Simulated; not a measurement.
# O12Ni2Sr4Mo2, PBE +U: a self-consistent calculation at fixed positions

Program: an electronic-structure code (development build), plane waves with its own PAW datasets. The cell matches entry 1541624 of the Crystallography Open Database, at 0.970 times its volume per atom.

## Input

Lengths are in Å, energies in eV and positions fractional. Keys for the starting density, mixing and convergence are left out.

```yaml
crystal:
  lattice:
    - [0.0, 7.79844948, 7.79844948]
    - [3.89922474, 0.0, 3.89922474]
    - [3.89922474, 3.89922474, 0.0]
  atoms:
    - { symbol: O, position: [0.375, 0.25, 0.25], spin: 0.0 }
    - { symbol: O, position: [0.875, 0.25, 0.25], spin: 0.0 }
    - { symbol: O, position: [0.125, 0.75, 0.25], spin: 0.0 }
    - { symbol: O, position: [0.625, 0.75, 0.25], spin: 0.0 }
    - { symbol: O, position: [0.125, 0.75, 0.75], spin: 0.0 }
    - { symbol: O, position: [0.625, 0.75, 0.75], spin: 0.0 }
    - { symbol: O, position: [0.375, 0.25, 0.75], spin: 0.0 }
    - { symbol: O, position: [0.875, 0.25, 0.75], spin: 0.0 }
    - { symbol: O, position: [0.125, 0.25, 0.75], spin: 0.0 }
    - { symbol: O, position: [0.625, 0.25, 0.75], spin: 0.0 }
    - { symbol: O, position: [0.375, 0.75, 0.25], spin: 0.0 }
    - { symbol: O, position: [0.875, 0.75, 0.25], spin: 0.0 }
    - { symbol: Ni, position: [0.25, 0.5, 0.5], spin: 2.0 }
    - { symbol: Ni, position: [0.75, 0.5, 0.5], spin: -2.0 }
    - { symbol: Sr, position: [0.125, 0.25, 0.25], spin: 0.0 }
    - { symbol: Sr, position: [0.625, 0.25, 0.25], spin: 0.0 }
    - { symbol: Sr, position: [0.375, 0.75, 0.75], spin: 0.0 }
    - { symbol: Sr, position: [0.875, 0.75, 0.75], spin: 0.0 }
    - { symbol: Mo, position: [0.0, 0.0, 0.0], spin: 2.0 }
    - { symbol: Mo, position: [0.5, 0.0, 0.0], spin: -2.0 }
kpoints:
  mp_grid: { grid: [2, 4, 4], shift: [0.0, 0.0, 0.0] }
magnetization:
  spin_polarized: true
scf:
  occupations: { method: fermi_dirac }
hamiltonian:
  pseudopotentials: { kind: paw }
  xc: pbe
  hubbard:
    projectors: all-electron-ortho-atomic
    sites:
      - { species: Mo, l: d, u: 4.26, j: 0.47 }
      - { species: Ni, l: d, u: 6.49, j: 0.41 }
basis:
  ecutwfc: 420
```

## Result

- Free energy: -42579.6744 eV per cell, -2128.9837 eV per atom (its zero depends on the PAW datasets)
- Energy extrapolated to zero smearing: -42579.6743 eV per cell
- Valence electrons: 176
- k-points at the start of the run: 20 (the crystal's symmetry wasn't imposed)
- Spin: collinear
- Total spin moment of the cell: about 0.0 μB

Electrons near each atom are the smooth valence density's integral over a sphere (radii in Å: O 0.95, Ni 1.38, Sr 1.40, Mo 1.40). The spheres may overlap, only waves up to 11 Å⁻¹ are summed, and the values aren't ionic charges. The spin moments are the program's own, from other spheres that don't overlap.

| Atom | Electrons | Spin moment, μB |
|---|---|---|
| O 1 | 5.74 | 0.03 |
| O 2 | 5.74 | -0.03 |
| O 3 | 5.74 | 0.03 |
| O 4 | 5.74 | -0.03 |
| O 5 | 5.74 | 0.03 |
| O 6 | 5.74 | -0.03 |
| O 7 | 5.74 | 0.03 |
| O 8 | 5.74 | -0.03 |
| O 9 | 5.74 | 0.03 |
| O 10 | 5.74 | -0.03 |
| O 11 | 5.74 | 0.03 |
| O 12 | 5.74 | -0.03 |
| Ni 13 | 18.39 | 1.66 |
| Ni 14 | 18.39 | -1.66 |
| Sr 15 | 8.05 | 0.00 |
| Sr 16 | 8.05 | 0.00 |
| Sr 17 | 8.05 | 0.00 |
| Sr 18 | 8.05 | 0.00 |
| Mo 19 | 13.53 | 0.00 |
| Mo 20 | 13.53 | 0.00 |

Long-wave Fourier components of the smooth valence density, as its integral over the cell times exp(-iG·r), in electrons:

| h k l | d, Å | Re | Im |
|---|---|---|---|
| 0 0 1 | 4.502 | -10.7 | 0.00 |
| 0 1 0 | 4.502 | -10.7 | 0.00 |
| 2 0 0 | 4.502 | -10.7 | 0.00 |
| 2 1 1 | 4.502 | -10.7 | 0.00 |
| 0 1 1 | 3.899 | 44.7 | 0.00 |
| 2 0 1 | 3.899 | 44.7 | 0.00 |
| 2 1 0 | 3.899 | 44.7 | 0.00 |
| 0 1 -1 | 2.757 | 39.0 | 0.00 |
| 2 0 -1 | 2.757 | 39.0 | 0.00 |
| 2 1 2 | 2.757 | 39.0 | 0.00 |
| 2 2 1 | 2.757 | 39.0 | 0.00 |
| 2 -1 0 | 2.757 | 39.0 | 0.00 |
| 4 1 1 | 2.757 | 39.0 | 0.00 |
| 0 1 2 | 2.351 | -12.4 | 0.00 |

This state isn't known to be the ground state.
